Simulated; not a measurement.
# C5NOH9, r2SCAN: a self-consistent calculation at fixed positions

Program: an electronic-structure code (development build), plane waves with its own PAW datasets. The system is an isolated atom, molecule or cluster in a periodic box.

## Input

Lengths are in Å, energies in eV and positions fractional. Keys for the starting density, mixing and convergence are left out.

```yaml
crystal:
  lattice:
    - [14.526677, 0.0, 0.0]
    - [0.0, 15.311627, 0.0]
    - [0.0, 0.0, 14.920181]
  atoms:
    - { symbol: C, position: [0.553004887, 0.621932193, 0.408451421] }
    - { symbol: C, position: [0.536128769, 0.53372643, 0.447562877] }
    - { symbol: C, position: [0.545130992, 0.512538799, 0.531165862] }
    - { symbol: C, position: [0.582963204, 0.583826074, 0.596311375] }
    - { symbol: "N", position: [0.497639151, 0.462846026, 0.386880924] }
    - { symbol: C, position: [0.418800835, 0.431263792, 0.396920022] }
    - { symbol: O, position: [0.383515473, 0.366637357, 0.342808385] }
    - { symbol: H, position: [0.530433002, 0.624356021, 0.337428217] }
    - { symbol: H, position: [0.626779438, 0.634741869, 0.410788935] }
    - { symbol: H, position: [0.520487334, 0.671198219, 0.446401989] }
    - { symbol: H, position: [0.532168485, 0.450641402, 0.557413144] }
    - { symbol: H, position: [0.653431387, 0.590936262, 0.585377547] }
    - { symbol: H, position: [0.54586383, 0.643747628, 0.58227011] }
    - { symbol: H, position: [0.57112126, 0.565921429, 0.662571783] }
    - { symbol: H, position: [0.375091738, 0.458821199, 0.452424528] }
    - { symbol: H, position: [0.346568613, 0.328801781, 0.377198594] }
kpoints:
  mp_grid: { grid: [1, 1, 1], shift: [0.0, 0.0, 0.0] }
magnetization:
  spin_polarized: false
scf:
  occupations: { method: fermi_dirac }
  lower_state_search: "off"
hamiltonian:
  pseudopotentials: { kind: paw }
  xc: r2scan
basis:
  ecutwfc: 500
```

## Result

- Free energy: -2354.1628 eV per cell, -147.1352 eV per atom (its zero depends on the PAW datasets)
- Energy extrapolated to zero smearing: -2354.1628 eV per cell
- Valence electrons: 40
- k-points at the start of the run: 1
- Spin: not polarised

Electrons near each atom are the smooth valence density's integral over a sphere (radii in Å: C 1.06, N 1.02, O 0.95, H 0.66). The spheres may overlap, only waves up to 11 Å⁻¹ are summed, and the values aren't ionic charges.

| Atom | Electrons |
|---|---|
| C 1 | 4.70 |
| C 2 | 4.72 |
| C 3 | 4.73 |
| C 4 | 4.71 |
| N 5 | 5.41 |
| C 6 | 5.08 |
| O 7 | 6.03 |
| H 8 | 0.85 |
| H 9 | 0.88 |
| H 10 | 0.92 |
| H 11 | 0.93 |
| H 12 | 0.94 |
| H 13 | 0.89 |
| H 14 | 0.95 |
| H 15 | 0.84 |
| H 16 | 1.12 |

Long-wave Fourier components of the smooth valence density, as its integral over the cell times exp(-iG·r), in electrons:

| h k l | d, Å | Re | Im |
|---|---|---|---|
| 0 1 0 | 15.312 | -32.8 | 1.17 |
| 0 0 1 | 14.920 | -31.1 | -11.5 |
| 1 0 0 | 14.527 | -34.6 | 0.61 |
| 0 1 1 | 10.686 | 20.7 | 6.15 |
| 0 1 -1 | 10.686 | 31.0 | -10.9 |
| 1 1 0 | 10.539 | 20.7 | -3.02 |
| 1 -1 0 | 10.539 | 36.8 | 0.72 |
| 1 0 1 | 10.408 | 21.3 | 7.90 |
| 1 0 -1 | 10.408 | 33.0 | -11.6 |
| 1 1 1 | 8.608 | -9.11 | 0.30 |
| 1 1 -1 | 8.608 | -25.3 | 8.50 |
| 1 -1 1 | 8.608 | -27.7 | -11.4 |
| 1 -1 -1 | 8.608 | -29.2 | 9.93 |
| 0 2 0 | 7.656 | 16.3 | -1.60 |

This state isn't known to be the ground state.
